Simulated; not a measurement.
# O6Bi2Sc, PBE: a self-consistent calculation at fixed positions

Program: an electronic-structure code (development build), plane waves with its own PAW datasets. The cell is a known structure type with other elements put in, then strained and with its atoms displaced. It was generated, and needn't be a real material.

## Input

Lengths are in Å, energies in eV and positions fractional. Keys for the starting density, mixing and convergence are left out.

```yaml
crystal:
  lattice:
    - [1.99975, 3.414691, -0.024911]
    - [-1.967708, 3.396192, -0.008694]
    - [-0.039689, -0.047485, 9.762005]
  atoms:
    - { symbol: O, position: [0.688234, 0.631651, 0.657218] }
    - { symbol: O, position: [0.401593, 0.291215, 0.337363] }
    - { symbol: O, position: [0.645331, 0.67442, 0.957043] }
    - { symbol: O, position: [0.336835, 0.30847, 0.070856] }
    - { symbol: Bi, position: [0.685236, 0.628755, 0.366532] }
    - { symbol: Bi, position: [0.332008, 0.336179, 0.647663] }
    - { symbol: O, position: [0.984666, 0.013853, 0.192649] }
    - { symbol: O, position: [0.975235, 0.012507, 0.801093] }
    - { symbol: Sc, position: [0.954599, 0.077014, 0.987112] }
kpoints:
  mp_grid: { grid: [5, 5, 2], shift: [0.0, 0.0, 0.5] }
magnetization:
  spin_polarized: false
scf:
  occupations: { method: fermi_dirac }
  lower_state_search: "off"
hamiltonian:
  pseudopotentials: { kind: paw }
  xc: pbe
basis:
  ecutwfc: 420
```

## Result

- Free energy: -30325.3085 eV per cell, -3369.4787 eV per atom (its zero depends on the PAW datasets)
- Energy extrapolated to zero smearing: -30325.1593 eV per cell
- Valence electrons: 77
- k-points at the start of the run: 25
- Spin: not polarised

Electrons near each atom are the smooth valence density's integral over a sphere (radii in Å: O 0.95, Bi 1.40, Sc 1.40). The spheres may overlap, only waves up to 11 Å⁻¹ are summed, and the values aren't ionic charges.

| Atom | Electrons |
|---|---|
| O 1 | 5.59 |
| O 2 | 5.57 |
| O 3 | 5.43 |
| O 4 | 5.32 |
| Bi 5 | 12.62 |
| Bi 6 | 12.61 |
| O 7 | 5.42 |
| O 8 | 5.59 |
| Sc 9 | 10.27 |

Long-wave Fourier components of the smooth valence density, as its integral over the cell times exp(-iG·r), in electrons:

| h k l | d, Å | Re | Im |
|---|---|---|---|
| 0 0 1 | 9.761 | 1.34 | 0.64 |
| 0 0 2 | 4.881 | -1.04 | -0.14 |
| 1 0 0 | 3.442 | -2.78 | 5.10 |
| 0 1 0 | 3.414 | -3.33 | -6.52 |
| 1 1 0 | 3.405 | -0.10 | -1.85 |
| 1 0 -1 | 3.258 | 9.92 | -1.25 |
| 0 0 3 | 3.254 | 26.9 | -1.51 |
| 1 0 1 | 3.234 | 14.9 | 2.26 |
| 1 1 -1 | 3.225 | 13.7 | -1.38 |
| 0 1 1 | 3.225 | 15.1 | -2.53 |
| 0 1 -1 | 3.221 | 13.6 | -2.53 |
| 1 1 1 | 3.205 | 10.2 | -0.97 |
| 1 0 -2 | 2.829 | 10.8 | 2.12 |
| 1 1 -2 | 2.805 | -11.6 | -6.75 |

This state isn't known to be the ground state.
